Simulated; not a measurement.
# Zr4Ru8, a composed functional: a self-consistent calculation at fixed positions

Program: an electronic-structure code (development build), plane waves with its own PAW datasets. The cell matches entry 1539261 of the Crystallography Open Database, at 1.042 times its volume per atom.

## Input

Lengths are in Å, energies in eV and positions fractional. Keys for the starting density, mixing and convergence are left out.

```yaml
crystal:
  lattice:
    - [5.21187458, 0.0, 0.0]
    - [-2.60593729, 4.51361924, 0.0]
    - [0.0, 0.0, 8.62630633]
  atoms:
    - { symbol: Zr, position: [0.3333, 0.6667, 0.058] }
    - { symbol: Zr, position: [0.6666, 0.3333, 0.558] }
    - { symbol: Zr, position: [0.3333, 0.6667, 0.442] }
    - { symbol: Zr, position: [0.6667, 0.3334, 0.942] }
    - { symbol: Ru, position: [0.833, 0.666, 0.25] }
    - { symbol: Ru, position: [0.167, 0.833, 0.75] }
    - { symbol: Ru, position: [0.334, 0.167, 0.25] }
    - { symbol: Ru, position: [0.167, 0.334, 0.75] }
    - { symbol: Ru, position: [0.833, 0.167, 0.25] }
    - { symbol: Ru, position: [0.666, 0.833, 0.75] }
    - { symbol: Ru, position: [0.0, 0.0, 0.0] }
    - { symbol: Ru, position: [0.0, 0.0, 0.5] }
kpoints:
  mp_grid: { grid: [4, 4, 2], shift: [0.0, 0.0, 0.0] }
magnetization:
  spin_polarized: false
scf:
  occupations: { method: fermi_dirac }
  lower_state_search: "off"
hamiltonian:
  pseudopotentials: { kind: paw }
  xc: { exchange: r2scan, correlation: pbe }
basis:
  ecutwfc: 500
```

## Result

- Free energy: -63902.7530 eV per cell, -5325.2294 eV per atom (its zero depends on the PAW datasets)
- Energy extrapolated to zero smearing: -63902.5322 eV per cell
- Valence electrons: 176
- k-points at the start of the run: 14
- Spin: not polarised

Electrons near each atom are the smooth valence density's integral over a sphere (radii in Å: Zr 1.40, Ru 1.40). The spheres may overlap, only waves up to 11 Å⁻¹ are summed, and the values aren't ionic charges.

| Atom | Electrons |
|---|---|
| Zr 1 | 9.93 |
| Zr 2 | 9.93 |
| Zr 3 | 9.93 |
| Zr 4 | 9.93 |
| Ru 5 | 15.35 |
| Ru 6 | 15.34 |
| Ru 7 | 15.35 |
| Ru 8 | 15.35 |
| Ru 9 | 15.34 |
| Ru 10 | 15.35 |
| Ru 11 | 15.34 |
| Ru 12 | 15.34 |

Long-wave Fourier components of the smooth valence density, as its integral over the cell times exp(-iG·r), in electrons:

| h k l | d, Å | Re | Im |
|---|---|---|---|
| 0 1 0 | 4.514 | 20.8 | 0.00 |
| 1 0 0 | 4.514 | 20.8 | 0.00 |
| 1 -1 0 | 4.514 | 20.8 | -0.01 |
| 0 0 2 | 4.313 | -25.1 | 0.00 |
| 0 1 1 | 3.999 | -11.1 | 0.00 |
| 0 1 -1 | 3.999 | 11.1 | 0.00 |
| 1 0 1 | 3.999 | 11.1 | 0.00 |
| 1 0 -1 | 3.999 | -11.1 | 0.00 |
| 1 -1 1 | 3.999 | -11.1 | 0.00 |
| 1 -1 -1 | 3.999 | 11.1 | 0.00 |
| 0 1 2 | 3.118 | 1.09 | 0.00 |
| 0 1 -2 | 3.118 | 1.10 | 0.00 |
| 1 0 2 | 3.118 | 1.09 | 0.00 |
| 1 0 -2 | 3.118 | 1.10 | 0.00 |

This state isn't known to be the ground state.
